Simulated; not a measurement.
# WO3H3, PBE0: a self-consistent calculation at fixed positions

Program: an electronic-structure code (development build), plane waves with its own PAW datasets. The system is an isolated atom, molecule or cluster in a periodic box.

## Input

Lengths are in Å, energies in eV and positions fractional. Keys for the starting density, mixing and convergence are left out.

```yaml
crystal:
  lattice:
    - [14.88779, 0.0, 0.0]
    - [0.0, 14.88779, 0.0]
    - [0.0, 0.0, 14.88779]
  atoms:
    - { symbol: W, position: [0.5, 0.5, 0.5] }
    - { symbol: O, position: [0.650326866, 0.5, 0.5] }
    - { symbol: H, position: [0.677866211, 0.5, 0.559108838] }
    - { symbol: O, position: [0.424836567, 0.630186885, 0.5] }
    - { symbol: H, position: [0.411066894, 0.654036658, 0.559108838] }
    - { symbol: O, position: [0.424836567, 0.369813115, 0.5] }
    - { symbol: H, position: [0.411066894, 0.345963342, 0.559108838] }
kpoints:
  mp_grid: { grid: [1, 1, 1], shift: [0, 0, 0] }
magnetization:
  spin_polarized: false
scf:
  occupations: { method: fermi_dirac, width: 0.0616 }
hamiltonian:
  pseudopotentials: { kind: paw }
  xc: pbe0
basis:
  ecutwfc: 420
```

## Result

- Free energy: -12124.7155 eV per cell, -1732.1022 eV per atom (its zero depends on the PAW datasets)
- Valence electrons: 35
- k-points at the start of the run: 1
- Spin: not polarised

Electrons near each atom are the smooth valence density's integral over a sphere (radii in Å: W 1.40, O 0.95, H 0.66). The spheres may overlap, only waves up to 11 Å⁻¹ are summed, and the values aren't ionic charges.

| Atom | Electrons |
|---|---|
| W 1 | 11.66 |
| O 2 | 5.73 |
| H 3 | 1.03 |
| O 4 | 5.73 |
| H 5 | 1.04 |
| O 6 | 5.73 |
| H 7 | 1.04 |

Long-wave Fourier components of the smooth valence density, as its integral over the cell times exp(-iG·r), in electrons:

| h k l | d, Å | Re | Im |
|---|---|---|---|
| 0 0 1 | 14.888 | -34.1 | 0.79 |
| 0 1 0 | 14.888 | -29.6 | 0.00 |
| 1 0 0 | 14.888 | -29.6 | -0.75 |
| 0 1 1 | 10.527 | 28.8 | -0.59 |
| 0 1 -1 | 10.527 | 28.8 | 0.59 |
| 1 0 1 | 10.527 | 28.9 | 0.14 |
| 1 0 -1 | 10.527 | 28.8 | 1.32 |
| 1 1 0 | 10.527 | 24.9 | -1.38 |
| 1 -1 0 | 10.527 | 24.9 | -1.38 |
| 1 1 1 | 8.595 | -24.2 | 1.76 |
| 1 1 -1 | 8.595 | -24.3 | 0.93 |
| 1 -1 1 | 8.595 | -24.2 | 1.76 |
| 1 -1 -1 | 8.595 | -24.3 | 0.93 |
| 0 0 2 | 7.444 | 31.6 | -1.40 |

This state isn't known to be the ground state.
